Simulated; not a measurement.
# Mn2Fe4O8, PBE +U: a self-consistent calculation at fixed positions

Program: an electronic-structure code (development build), plane waves with its own PAW datasets. The cell matches entry 1010131 of the Crystallography Open Database, at 1.024 times its volume per atom.

## Input

Lengths are in Å, energies in eV and positions fractional. Keys for the starting density, mixing and convergence are left out.

```yaml
crystal:
  lattice:
    - [0.0, 4.29123491, 4.29123491]
    - [4.29123491, 0.0, 4.29123491]
    - [4.29123491, 4.29123491, 0.0]
  atoms:
    - { symbol: Mn, position: [0.0, 0.0, 0.0], spin: -4.5 }
    - { symbol: Mn, position: [0.25, 0.25, 0.25], spin: -4.5 }
    - { symbol: Fe, position: [0.625, 0.625, 0.625], spin: 4.0 }
    - { symbol: Fe, position: [0.125, 0.625, 0.625], spin: 4.0 }
    - { symbol: Fe, position: [0.625, 0.625, 0.125], spin: 4.0 }
    - { symbol: Fe, position: [0.625, 0.125, 0.625], spin: 4.0 }
    - { symbol: O, position: [0.375, 0.375, 0.375], spin: 0.0 }
    - { symbol: O, position: [0.375, 0.875, 0.875], spin: 0.0 }
    - { symbol: O, position: [0.375, 0.375, 0.875], spin: 0.0 }
    - { symbol: O, position: [0.875, 0.375, 0.875], spin: 0.0 }
    - { symbol: O, position: [0.875, 0.375, 0.375], spin: 0.0 }
    - { symbol: O, position: [0.875, 0.875, 0.875], spin: 0.0 }
    - { symbol: O, position: [0.375, 0.875, 0.375], spin: 0.0 }
    - { symbol: O, position: [0.875, 0.875, 0.375], spin: 0.0 }
kpoints:
  mp_grid: { grid: [4, 4, 4], shift: [0.0, 0.0, 0.0] }
magnetization:
  spin_polarized: true
scf:
  occupations: { method: fermi_dirac, width: 0.013 }
hamiltonian:
  pseudopotentials: { kind: paw }
  xc: pbe
  hubbard:
    projectors: all-electron-ortho-atomic
    sites:
      - { species: Fe, l: d, u: 4.51, j: 0.76 }
      - { species: Mn, l: d, u: 5.81, j: 0.86 }
basis:
  ecutwfc: 420
```

## Result

- Free energy: -30246.8041 eV per cell, -2160.4860 eV per atom (its zero depends on the PAW datasets)
- Energy extrapolated to zero smearing: -30246.8041 eV per cell
- Valence electrons: 142
- k-points at the start of the run: 8
- Spin: collinear
- Total spin moment of the cell: about 10.0 μB

Electrons near each atom are the smooth valence density's integral over a sphere (radii in Å: Mn 1.40, Fe 1.40, O 0.95). The spheres may overlap, only waves up to 11 Å⁻¹ are summed, and the values aren't ionic charges. The spin moments are the program's own, from other spheres that don't overlap.

| Atom | Electrons | Spin moment, μB |
|---|---|---|
| Mn 1 | 15.41 | -3.57 |
| Mn 2 | 15.41 | -3.57 |
| Fe 3 | 15.24 | 3.86 |
| Fe 4 | 15.24 | 3.86 |
| Fe 5 | 15.24 | 3.86 |
| Fe 6 | 15.24 | 3.86 |
| O 7 | 5.71 | 0.27 |
| O 8 | 5.71 | 0.27 |
| O 9 | 5.71 | 0.27 |
| O 10 | 5.71 | 0.27 |
| O 11 | 5.71 | 0.27 |
| O 12 | 5.71 | 0.27 |
| O 13 | 5.71 | 0.27 |
| O 14 | 5.71 | 0.27 |

Long-wave Fourier components of the smooth valence density, as its integral over the cell times exp(-iG·r), in electrons:

| h k l | d, Å | Re | Im |
|---|---|---|---|
| 0 0 1 | 4.955 | -6.57 | 6.57 |
| 0 1 0 | 4.955 | -6.57 | 6.57 |
| 1 0 0 | 4.955 | -6.57 | 6.57 |
| 1 1 1 | 4.955 | -6.57 | -6.57 |
| 0 1 -1 | 3.034 | 20.7 | 0.00 |
| 1 0 -1 | 3.034 | 20.7 | 0.00 |
| 1 1 2 | 3.034 | 20.7 | 0.00 |
| 1 2 1 | 3.034 | 20.7 | 0.00 |
| 1 -1 0 | 3.034 | 20.7 | 0.00 |
| 2 1 1 | 3.034 | 20.7 | 0.00 |
| 0 1 2 | 2.588 | 23.8 | 23.8 |
| 0 2 1 | 2.588 | 23.8 | 23.8 |
| 1 0 2 | 2.588 | 23.8 | 23.8 |
| 1 1 -1 | 2.588 | 23.8 | -23.8 |

This state isn't known to be the ground state.
